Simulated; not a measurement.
# Sb2Li5, a composed functional: a self-consistent calculation at fixed positions

Program: an electronic-structure code (development build), plane waves with its own PAW datasets. The cell is a known structure type with other elements put in, at an estimated volume. It was generated, and needn't be a real material.

## Input

Lengths are in Å, energies in eV and positions fractional. Keys for the starting density, mixing and convergence are left out.

```yaml
crystal:
  lattice:
    - [2.38254, 4.12668, 0.0]
    - [-2.38254, 4.12668, 0.0]
    - [0.0, -2.75112, 6.644975]
  atoms:
    - { symbol: Sb, position: [0.0727, 0.0727, 0.2181] }
    - { symbol: Sb, position: [0.9273, 0.9273, 0.7819] }
    - { symbol: Li, position: [0.5, 0.5, 0.5] }
    - { symbol: Li, position: [0.21, 0.21, 0.63] }
    - { symbol: Li, position: [0.79, 0.79, 0.37] }
    - { symbol: Li, position: [0.352, 0.352, 0.056] }
    - { symbol: Li, position: [0.648, 0.648, 0.944] }
kpoints:
  mp_grid: { grid: [3, 3, 2], shift: [0, 0, 0] }
magnetization:
  spin_polarized: false
scf:
  occupations: { method: fermi_dirac }
hamiltonian:
  pseudopotentials: { kind: paw }
  xc: { preset: r2scan0, exx: 0.2 }
basis:
  ecutwfc: 500
```

## Result

The hybrid ran on the mesh above. Its free energy and density were then corrected to a 5×5×3 mesh, by adding the change that an r2SCAN run showed between the two meshes.

- Free energy: -14027.5500 eV per cell, -2003.9357 eV per atom (its zero depends on the PAW datasets)
- Valence electrons: 45
- k-points at the start of the run: 8
- Spin: not polarised

Electrons near each atom are the smooth valence density's integral over a sphere (radii in Å: Sb 1.40, Li 1.40). The spheres may overlap, only waves up to 11 Å⁻¹ are summed, and the values aren't ionic charges.

| Atom | Electrons |
|---|---|
| Sb 1 | 13.20 |
| Sb 2 | 13.20 |
| Li 3 | 2.45 |
| Li 4 | 2.70 |
| Li 5 | 2.70 |
| Li 6 | 2.55 |
| Li 7 | 2.55 |

Long-wave Fourier components of the smooth valence density, as its integral over the cell times exp(-iG·r), in electrons:

| h k l | d, Å | Re | Im |
|---|---|---|---|
| 0 0 1 | 6.645 | 3.92 | 0.00 |
| 0 1 0 | 4.041 | 16.2 | 0.00 |
| 1 0 0 | 4.041 | 16.2 | 0.00 |
| 1 1 -1 | 4.041 | 16.1 | 0.00 |
| 1 1 0 | 3.813 | 10.2 | 0.00 |
| 0 1 -1 | 3.813 | 10.1 | 0.00 |
| 1 0 -1 | 3.813 | 10.1 | 0.00 |
| 0 0 2 | 3.322 | -13.4 | 0.00 |
| 0 1 1 | 3.179 | -4.06 | 0.00 |
| 1 0 1 | 3.179 | -4.06 | 0.00 |
| 1 1 -2 | 3.179 | -4.03 | 0.00 |
| 0 1 -2 | 2.867 | -9.26 | 0.00 |
| 1 0 -2 | 2.867 | -9.26 | 0.00 |
| 1 1 1 | 2.867 | -9.30 | 0.00 |

This state isn't known to be the ground state.
